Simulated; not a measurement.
# O2Cr, a composed functional: a self-consistent calculation at fixed positions

Program: an electronic-structure code (development build), plane waves with its own PAW datasets. The cell is a crystal's, with a point defect. It was generated, and needn't be a real material.

## Input

Lengths are in Å, energies in eV and positions fractional. Keys for the starting density, mixing and convergence are left out.

```yaml
crystal:
  lattice:
    - [3.080813, 0.010305, 0.007375]
    - [-1.522982, 0.902494, 6.030306]
    - [1.531482, -2.6482, -0.006566]
  atoms:
    - { symbol: O, position: [0.194065, 0.673325, 0.225751] }
    - { symbol: O, position: [0.798485, 0.329328, 0.788385] }
    - { symbol: Cr, position: [0.542804, 0.512556, 0.49035] }
kpoints:
  mp_grid: { grid: [7, 3, 7], shift: [0.5, 0.0, 0.0] }
magnetization:
  spin_polarized: false
scf:
  occupations: { method: fermi_dirac }
  lower_state_search: "off"
hamiltonian:
  pseudopotentials: { kind: paw }
  xc: { exchange: pbe, correlation: lda }
basis:
  ecutwfc: 420
```

## Result

- Free energy: -4553.0085 eV per cell, -1517.6695 eV per atom (its zero depends on the PAW datasets)
- Energy extrapolated to zero smearing: -4552.9218 eV per cell
- Valence electrons: 26
- k-points at the start of the run: 74
- Spin: not polarised

Electrons near each atom are the smooth valence density's integral over a sphere (radii in Å: O 0.95, Cr 1.40). The spheres may overlap, only waves up to 11 Å⁻¹ are summed, and the values aren't ionic charges.

| Atom | Electrons |
|---|---|
| O 1 | 5.60 |
| O 2 | 5.54 |
| Cr 3 | 13.65 |

Long-wave Fourier components of the smooth valence density, as its integral over the cell times exp(-iG·r), in electrons:

| h k l | d, Å | Re | Im |
|---|---|---|---|
| 0 1 0 | 6.030 | -17.4 | 0.98 |
| 0 2 0 | 3.015 | 4.24 | -1.38 |
| 1 0 0 | 2.646 | -5.52 | 2.33 |
| 1 -1 1 | 2.628 | -8.62 | 1.11 |
| 0 0 1 | 2.622 | -6.80 | -0.60 |
| 1 -1 0 | 2.557 | 0.31 | -1.84 |
| 0 1 -1 | 2.551 | 0.63 | -1.44 |
| 1 0 1 | 2.549 | 1.27 | -1.59 |
| 1 1 0 | 2.309 | 12.0 | -2.52 |
| 1 -2 1 | 2.290 | 13.9 | -0.41 |
| 0 1 1 | 2.281 | 12.9 | -0.41 |
| 0 2 -1 | 2.147 | -2.27 | 1.68 |
| 1 1 1 | 2.142 | -1.23 | 1.86 |
| 1 -2 0 | 2.141 | -3.03 | 0.99 |

This state isn't known to be the ground state.
